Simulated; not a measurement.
# HoNi2Si2, LDA: a self-consistent calculation at fixed positions

Program: an electronic-structure code (development build), plane waves with its own PAW datasets. The cell is a known structure type with other elements put in, at an estimated volume. It was generated, and needn't be a real material.

## Input

Lengths are in Å, energies in eV and positions fractional. Keys for the starting density, mixing and convergence are left out.

```yaml
crystal:
  lattice:
    - [0.0, 3.94216315, 0.0]
    - [3.94216315, 0.0, 0.0]
    - [1.97108157, 1.97108157, -4.85529213]
  atoms:
    - { symbol: Ho, position: [0.0, 0.0, 0.0], spin: 4, spin_axis: [0.0, 1.0, 0.0] }
    - { symbol: Ni, position: [0.75, 0.25, 0.5], spin: 2, spin_axis: [0.0, 1.0, 0.0] }
    - { symbol: Ni, position: [0.25, 0.75, 0.5], spin: 2, spin_axis: [0.0, 1.0, 0.0] }
    - { symbol: Si, position: [0.377, 0.377, 0.246] }
    - { symbol: Si, position: [0.623, 0.623, 0.754] }
kpoints:
  mp_grid: { grid: [5, 5, 4], shift: [0.5, 0.5, 0.0] }
magnetization:
  noncollinear: true
  spin_orbit: false
scf:
  occupations: { method: fermi_dirac }
hamiltonian:
  pseudopotentials: { kind: paw }
  xc: lda
basis:
  ecutwfc: 420
```

## Result

- Free energy: -23867.7920 eV per cell, -4773.5584 eV per atom (its zero depends on the PAW datasets)
- Energy extrapolated to zero smearing: -23867.5411 eV per cell
- Valence electrons: 65
- k-points at the start of the run: 33
- Spin: spinor wavefunctions
- Total spin moment of the cell: about (0.0, 3.7, 0.0) μB

Electrons near each atom are the smooth valence density's integral over a sphere (radii in Å: Ho 1.40, Ni 1.38, Si 1.40). The spheres may overlap, only waves up to 11 Å⁻¹ are summed, and the values aren't ionic charges. The spin moments are the program's own, under a smooth weight round each atom that overlaps its neighbours', so an atom can show some of a neighbour's spin and they needn't add up to the total.

| Atom | Electrons | Spin moment (x, y, z), μB |
|---|---|---|
| Ho 1 | 18.95 | 0.00, 3.53, 0.00 |
| Ni 2 | 17.96 | 0.00, 0.02, 0.00 |
| Ni 3 | 17.96 | 0.00, 0.02, 0.00 |
| Si 4 | 3.72 | 0.00, 0.00, 0.00 |
| Si 5 | 3.72 | 0.00, 0.00, 0.00 |

Long-wave Fourier components of the smooth valence density, as its integral over the cell times exp(-iG·r), in electrons:

| h k l | d, Å | Re | Im |
|---|---|---|---|
| 0 0 1 | 4.855 | -14.7 | 0.00 |
| 0 1 1 | 3.653 | 12.8 | 0.00 |
| 1 0 1 | 3.653 | 12.8 | 0.00 |
| 0 1 0 | 3.653 | 12.8 | 0.00 |
| 1 0 0 | 3.653 | 12.8 | 0.00 |
| 1 1 1 | 2.788 | -11.8 | 0.00 |
| 1 -1 0 | 2.788 | -11.8 | 0.00 |
| 0 1 2 | 2.502 | 12.4 | 0.00 |
| 0 1 -1 | 2.502 | 12.4 | 0.00 |
| 1 0 2 | 2.502 | 12.4 | 0.00 |
| 1 0 -1 | 2.502 | 12.4 | 0.00 |
| 0 0 2 | 2.428 | 34.5 | 0.00 |
| 1 1 0 | 2.417 | 35.4 | 0.00 |
| 1 1 2 | 2.417 | 35.4 | 0.00 |

This state isn't known to be the ground state. An open f shell has many self-consistent states, and a run often ends in a higher one.
